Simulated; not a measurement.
# Nd3Pd3Cd3, PBE: a self-consistent calculation at fixed positions

Program: an electronic-structure code (development build), plane waves with its own PAW datasets. The cell is a known structure type with other elements put in, then strained and with its atoms displaced. It was generated, and needn't be a real material.

## Input

Lengths are in Å, energies in eV and positions fractional. Keys for the starting density, mixing and convergence are left out.

```yaml
crystal:
  lattice:
    - [3.922733, 6.587264, 0.054335]
    - [-3.547244, 6.370475, 0.147566]
    - [-0.048175, 0.060233, 3.870914]
  atoms:
    - { symbol: Nd, position: [0.592183, 0.403096, 0.997441] }
    - { symbol: Nd, position: [0.38488, 0.00402, 0.017025] }
    - { symbol: Nd, position: [0.009487, 0.592741, 0.002542] }
    - { symbol: Pd, position: [0.006819, 0.999394, 0.002911] }
    - { symbol: Pd, position: [0.661576, 0.689632, 0.544188] }
    - { symbol: Pd, position: [0.326839, 0.342173, 0.520547] }
    - { symbol: Cd, position: [0.257292, 0.732058, 0.497449] }
    - { symbol: Cd, position: [0.747653, 0.005888, 0.491987] }
    - { symbol: Cd, position: [0.01115, 0.235735, 0.493217] }
kpoints:
  mp_grid: { grid: [3, 3, 5], shift: [0.0, 0.0, 0.5] }
magnetization:
  spin_polarized: false
scf:
  occupations: { method: fermi_dirac }
  lower_state_search: "off"
hamiltonian:
  pseudopotentials: { kind: paw }
  xc: pbe
basis:
  ecutwfc: 420
```

## Result

- Free energy: -67674.9174 eV per cell, -7519.4353 eV per atom (its zero depends on the PAW datasets)
- Energy extrapolated to zero smearing: -67674.0251 eV per cell
- Valence electrons: 156
- k-points at the start of the run: 23
- Spin: not polarised

Electrons near each atom are the smooth valence density's integral over a sphere (radii in Å: Nd 1.40, Pd 1.40, Cd 1.40). The spheres may overlap, only waves up to 11 Å⁻¹ are summed, and the values aren't ionic charges.

| Atom | Electrons |
|---|---|
| Nd 1 | 11.59 |
| Nd 2 | 11.63 |
| Nd 3 | 11.61 |
| Pd 4 | 17.52 |
| Pd 5 | 17.37 |
| Pd 6 | 17.46 |
| Cd 7 | 19.01 |
| Cd 8 | 18.94 |
| Cd 9 | 18.99 |

Long-wave Fourier components of the smooth valence density, as its integral over the cell times exp(-iG·r), in electrons:

| h k l | d, Å | Re | Im |
|---|---|---|---|
| 1 0 0 | 6.632 | 10.3 | -4.60 |
| 1 1 0 | 6.468 | 11.0 | 1.53 |
| 0 1 0 | 6.304 | 11.5 | 0.31 |
| 0 0 1 | 3.869 | -34.1 | 2.70 |
| 2 1 0 | 3.832 | 12.6 | -14.4 |
| 1 -1 0 | 3.729 | 16.6 | 18.4 |
| 1 2 0 | 3.642 | 12.5 | 6.03 |
| 1 1 1 | 3.368 | 7.91 | -5.23 |
| 0 1 1 | 3.354 | 2.92 | -4.52 |
| 1 0 -1 | 3.352 | 8.75 | 3.02 |
| 1 0 1 | 3.332 | 5.40 | -3.08 |
| 2 0 0 | 3.316 | -3.45 | -3.45 |
| 1 1 -1 | 3.274 | 5.71 | -0.15 |
| 0 1 -1 | 3.243 | 7.12 | 3.34 |

This state isn't known to be the ground state.
